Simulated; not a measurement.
# K2PtBr5, a composed functional: a self-consistent calculation at fixed positions

Program: an electronic-structure code (development build), plane waves with its own PAW datasets. The cell is a crystal's, with a point defect. It was generated, and needn't be a real material.

## Input

Lengths are in Å, energies in eV and positions fractional. Keys for the starting density, mixing and convergence are left out.

```yaml
crystal:
  lattice:
    - [0.004703, 5.000483, 5.059774]
    - [4.948235, 0.099642, 4.964835]
    - [5.066307, 5.023616, -0.018429]
  atoms:
    - { symbol: K, position: [0.251111, 0.24867, 0.248025] }
    - { symbol: K, position: [0.759665, 0.744429, 0.755447] }
    - { symbol: Pt, position: [0.996313, 0.96933, 0.052715] }
    - { symbol: Br, position: [0.732592, 0.23851, 0.272084] }
    - { symbol: Br, position: [0.215842, 0.770186, 0.757726] }
    - { symbol: Br, position: [0.776458, 0.236346, 0.741993] }
    - { symbol: Br, position: [0.186823, 0.276808, 0.784394] }
    - { symbol: Br, position: [0.735015, 0.766295, 0.260277] }
kpoints:
  mp_grid: { grid: [3, 3, 3], shift: [0.5, 0.5, 0.0] }
magnetization:
  spin_polarized: false
scf:
  occupations: { method: fermi_dirac }
  lower_state_search: "off"
hamiltonian:
  pseudopotentials: { kind: paw }
  xc: { exchange: rpbe, correlation: lyp }
basis:
  ecutwfc: 420
```

## Result

- Free energy: -29562.6860 eV per cell, -3695.3358 eV per atom (its zero depends on the PAW datasets)
- Energy extrapolated to zero smearing: -29562.6283 eV per cell
- Valence electrons: 71
- k-points at the start of the run: 14
- Spin: not polarised

Electrons near each atom are the smooth valence density's integral over a sphere (radii in Å: K 1.40, Pt 1.40, Br 1.40). The spheres may overlap, only waves up to 11 Å⁻¹ are summed, and the values aren't ionic charges.

| Atom | Electrons |
|---|---|
| K 1 | 7.80 |
| K 2 | 7.81 |
| Pt 3 | 17.00 |
| Br 4 | 6.14 |
| Br 5 | 6.12 |
| Br 6 | 6.05 |
| Br 7 | 6.13 |
| Br 8 | 6.21 |

Long-wave Fourier components of the smooth valence density, as its integral over the cell times exp(-iG·r), in electrons:

| h k l | d, Å | Re | Im |
|---|---|---|---|
| 0 0 1 | 5.829 | 15.0 | 0.59 |
| 1 1 1 | 5.802 | 15.5 | 3.84 |
| 1 0 0 | 5.793 | 19.0 | 6.38 |
| 0 1 0 | 5.649 | 16.1 | -2.63 |
| 1 1 0 | 5.020 | 5.56 | 3.18 |
| 0 1 1 | 5.003 | 5.35 | -3.03 |
| 1 0 1 | 4.961 | 15.4 | -1.56 |
| 1 0 -1 | 3.585 | 12.7 | -1.45 |
| 1 1 2 | 3.567 | 18.6 | -6.74 |
| 2 1 1 | 3.557 | 20.1 | -1.19 |
| 1 2 1 | 3.504 | 12.6 | 2.27 |
| 0 1 -1 | 3.501 | 18.0 | 6.86 |
| 1 -1 0 | 3.479 | 19.2 | -0.54 |
| 0 1 2 | 3.051 | 9.92 | -2.61 |

This state isn't known to be the ground state.
